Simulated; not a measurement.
# K2CrCl4, PBE: a self-consistent calculation at fixed positions

Program: an electronic-structure code (development build), plane waves with its own PAW datasets. The cell is a known structure type with other elements put in, at an estimated volume. It was generated, and needn't be a real material.

## Input

Lengths are in Å, energies in eV and positions fractional. Keys for the starting density, mixing and convergence are left out.

```yaml
crystal:
  lattice:
    - [0.0, 5.075028, 0.0]
    - [5.075028, 0.0, 0.0]
    - [2.537514, 2.537514, -7.781808]
  atoms:
    - { symbol: K, position: [0.362, 0.362, 0.276] }
    - { symbol: K, position: [0.638, 0.638, 0.724] }
    - { symbol: Cr, position: [0.0, 0.0, 0.0] }
    - { symbol: Cl, position: [0.6544, 0.1544, 0.6912] }
    - { symbol: Cl, position: [0.1544, 0.6544, 0.6912] }
    - { symbol: Cl, position: [0.3456, 0.8456, 0.3088] }
    - { symbol: Cl, position: [0.8456, 0.3456, 0.3088] }
kpoints:
  mp_grid: { grid: [4, 4, 3], shift: [0.5, 0.5, 0.5] }
magnetization:
  spin_polarized: false
scf:
  occupations: { method: fermi_dirac }
  lower_state_search: "off"
hamiltonian:
  pseudopotentials: { kind: paw }
  xc: pbe
basis:
  ecutwfc: 420
```

## Result

- Free energy: -10770.2593 eV per cell, -1538.6085 eV per atom (its zero depends on the PAW datasets)
- Energy extrapolated to zero smearing: -10769.9972 eV per cell
- Valence electrons: 60
- k-points at the start of the run: 16
- Spin: not polarised

Electrons near each atom are the smooth valence density's integral over a sphere (radii in Å: K 1.40, Cr 1.40, Cl 1.28). The spheres may overlap, only waves up to 11 Å⁻¹ are summed, and the values aren't ionic charges.

| Atom | Electrons |
|---|---|
| K 1 | 8.14 |
| K 2 | 8.14 |
| Cr 3 | 12.35 |
| Cl 4 | 6.20 |
| Cl 5 | 6.20 |
| Cl 6 | 6.20 |
| Cl 7 | 6.20 |

Long-wave Fourier components of the smooth valence density, as its integral over the cell times exp(-iG·r), in electrons:

| h k l | d, Å | Re | Im |
|---|---|---|---|
| 0 0 1 | 7.782 | 0.83 | 0.00 |
| 0 1 0 | 4.825 | 2.53 | 0.00 |
| 0 1 1 | 4.825 | 2.53 | 0.00 |
| 1 0 0 | 4.825 | 2.53 | 0.00 |
| 1 0 1 | 4.825 | 2.53 | 0.00 |
| 0 0 2 | 3.891 | -15.5 | 0.00 |
| 0 1 2 | 3.628 | 20.4 | 0.00 |
| 0 1 -1 | 3.628 | 20.4 | 0.00 |
| 1 0 2 | 3.628 | 20.4 | 0.00 |
| 1 0 -1 | 3.628 | 20.4 | 0.00 |
| 1 1 1 | 3.589 | 4.29 | 0.00 |
| 1 -1 0 | 3.589 | 4.29 | 0.00 |
| 1 1 0 | 3.259 | 13.5 | 0.00 |
| 1 1 2 | 3.259 | 13.5 | 0.00 |

This state isn't known to be the ground state.
